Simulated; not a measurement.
# Sb2SrMg2, PBEsol: a self-consistent calculation at fixed positions

Program: an electronic-structure code (development build), plane waves with its own PAW datasets. The cell is a known structure type with other elements put in, at an estimated volume. It was generated, and needn't be a real material.

## Input

Lengths are in Å, energies in eV and positions fractional. Keys for the starting density, mixing and convergence are left out.

```yaml
crystal:
  lattice:
    - [4.725096, 0.0, 0.0]
    - [-2.362548, 4.092055, 0.0]
    - [0.0, 0.0, 7.661769]
  atoms:
    - { symbol: Sb, position: [0.6667, 0.3333, 0.24529] }
    - { symbol: Sb, position: [0.3333, 0.6667, 0.75471] }
    - { symbol: Sr, position: [0.0, 0.0, 0.0] }
    - { symbol: Mg, position: [0.6667, 0.3333, 0.6317] }
    - { symbol: Mg, position: [0.3333, 0.6667, 0.3683] }
kpoints:
  mp_grid: { grid: [5, 5, 3], shift: [0.0, 0.0, 0.0] }
magnetization:
  spin_polarized: false
scf:
  occupations: { method: fermi_dirac, width: 0.012 }
  lower_state_search: "off"
hamiltonian:
  pseudopotentials: { kind: paw }
  xc: pbesol
basis:
  ecutwfc: 420
```

## Result

- Free energy: -20136.2724 eV per cell, -4027.2545 eV per atom (its zero depends on the PAW datasets)
- Energy extrapolated to zero smearing: -20136.2724 eV per cell
- Valence electrons: 60
- k-points at the start of the run: 24
- Spin: not polarised

Electrons near each atom are the smooth valence density's integral over a sphere (radii in Å: Sb 1.40, Sr 1.40, Mg 1.40). The spheres may overlap, only waves up to 11 Å⁻¹ are summed, and the values aren't ionic charges.

| Atom | Electrons |
|---|---|
| Sb 1 | 13.27 |
| Sb 2 | 13.27 |
| Sr 3 | 8.04 |
| Mg 4 | 8.86 |
| Mg 5 | 8.86 |

Long-wave Fourier components of the smooth valence density, as its integral over the cell times exp(-iG·r), in electrons:

| h k l | d, Å | Re | Im |
|---|---|---|---|
| 0 0 1 | 7.662 | -3.15 | 0.00 |
| 0 1 0 | 4.092 | -12.9 | 0.00 |
| 1 0 0 | 4.092 | -12.9 | 0.00 |
| 1 -1 0 | 4.092 | -12.9 | 0.00 |
| 0 0 2 | 3.831 | -16.7 | 0.00 |
| 1 0 1 | 3.610 | 18.5 | 0.00 |
| 1 0 -1 | 3.610 | 2.31 | 0.00 |
| 0 1 1 | 3.610 | 2.31 | 0.00 |
| 0 1 -1 | 3.610 | 18.5 | 0.00 |
| 1 -1 1 | 3.610 | 2.32 | 0.00 |
| 1 -1 -1 | 3.610 | 18.5 | 0.00 |
| 0 1 2 | 2.797 | 0.49 | 0.00 |
| 0 1 -2 | 2.797 | 25.8 | 0.00 |
| 1 0 2 | 2.797 | 25.8 | 0.00 |

This state isn't known to be the ground state.
